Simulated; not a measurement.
# Nd2V2O8, PBE: a self-consistent calculation at fixed positions

Program: an electronic-structure code (development build), plane waves with its own PAW datasets. The cell is a slab in vacuum. It was generated, and needn't be a real material.

## Input

Lengths are in Å, energies in eV and positions fractional. Keys for the starting density, mixing and convergence are left out.

```yaml
crystal:
  lattice:
    - [6.180072, 0.0, 0.0]
    - [-1.576193, 5.942157, 0.0]
    - [0.0, 0.0, 13.565603]
  atoms:
    - { symbol: Nd, position: [0.281877, 0.745857, 0.219765] }
    - { symbol: Nd, position: [0.671944, 0.32449, 0.134206] }
    - { symbol: V, position: [0.05428, 0.951194, 0.041581] }
    - { symbol: V, position: [0.876696, 0.120449, 0.313761] }
    - { symbol: O, position: [0.881386, 0.121232, 0.063801] }
    - { symbol: O, position: [0.616475, 0.981466, 0.251136] }
    - { symbol: O, position: [0.535471, 0.466546, 0.273325] }
    - { symbol: O, position: [0.014138, 0.385939, 0.254307] }
    - { symbol: O, position: [0.047145, 0.958634, 0.295112] }
    - { symbol: O, position: [0.941807, 0.688995, 0.096921] }
    - { symbol: O, position: [0.392595, 0.580816, 0.080623] }
    - { symbol: O, position: [0.319751, 0.089597, 0.106302] }
kpoints:
  mp_grid: { grid: [3, 3, 1], shift: [0.0, 0.5, 0.0] }
magnetization:
  spin_polarized: false
scf:
  occupations: { method: fermi_dirac }
  lower_state_search: "off"
hamiltonian:
  pseudopotentials: { kind: paw }
  xc: pbe
basis:
  ecutwfc: 420
```

## Result

- Free energy: -25028.2987 eV per cell, -2085.6916 eV per atom (its zero depends on the PAW datasets)
- Energy extrapolated to zero smearing: -25027.7111 eV per cell
- Valence electrons: 102
- k-points at the start of the run: 5
- Spin: not polarised

Electrons near each atom are the smooth valence density's integral over a sphere (radii in Å: Nd 1.40, V 1.40, O 0.95). The spheres may overlap, only waves up to 11 Å⁻¹ are summed, and the values aren't ionic charges.

| Atom | Electrons |
|---|---|
| Nd 1 | 11.44 |
| Nd 2 | 11.47 |
| V 3 | 13.42 |
| V 4 | 13.55 |
| O 5 | 5.69 |
| O 6 | 5.65 |
| O 7 | 5.40 |
| O 8 | 5.59 |
| O 9 | 5.70 |
| O 10 | 5.63 |
| O 11 | 5.40 |
| O 12 | 5.61 |

Long-wave Fourier components of the smooth valence density, as the integral over the cell of the density times exp(-iG·r), in electrons:

| h k l | d, Å | Re | Im |
|---|---|---|---|
| 0 0 1 | 13.566 | 36.2 | -73.8 |
| 0 0 2 | 6.783 | -21.8 | -28.4 |
| 1 0 0 | 5.973 | 14.7 | 2.98 |
| 0 1 0 | 5.942 | 16.2 | -4.77 |
| 1 0 1 | 5.467 | 8.20 | -9.98 |
| 1 0 -1 | 5.467 | 1.12 | 2.12 |
| 0 1 1 | 5.443 | -0.12 | -5.59 |
| 0 1 -1 | 5.443 | 9.06 | 10.5 |
| 1 -1 0 | 4.885 | -1.12 | 0.88 |
| 1 -1 1 | 4.596 | 7.96 | -5.55 |
| 1 -1 -1 | 4.596 | -2.19 | -19.7 |
| 0 0 3 | 4.522 | 9.25 | -2.28 |
| 1 0 2 | 4.483 | 1.77 | 2.06 |
| 1 0 -2 | 4.483 | 11.2 | -8.20 |

This state isn't known to be the ground state. Spin polarisation was switched off, and a magnetic state may lie much lower.
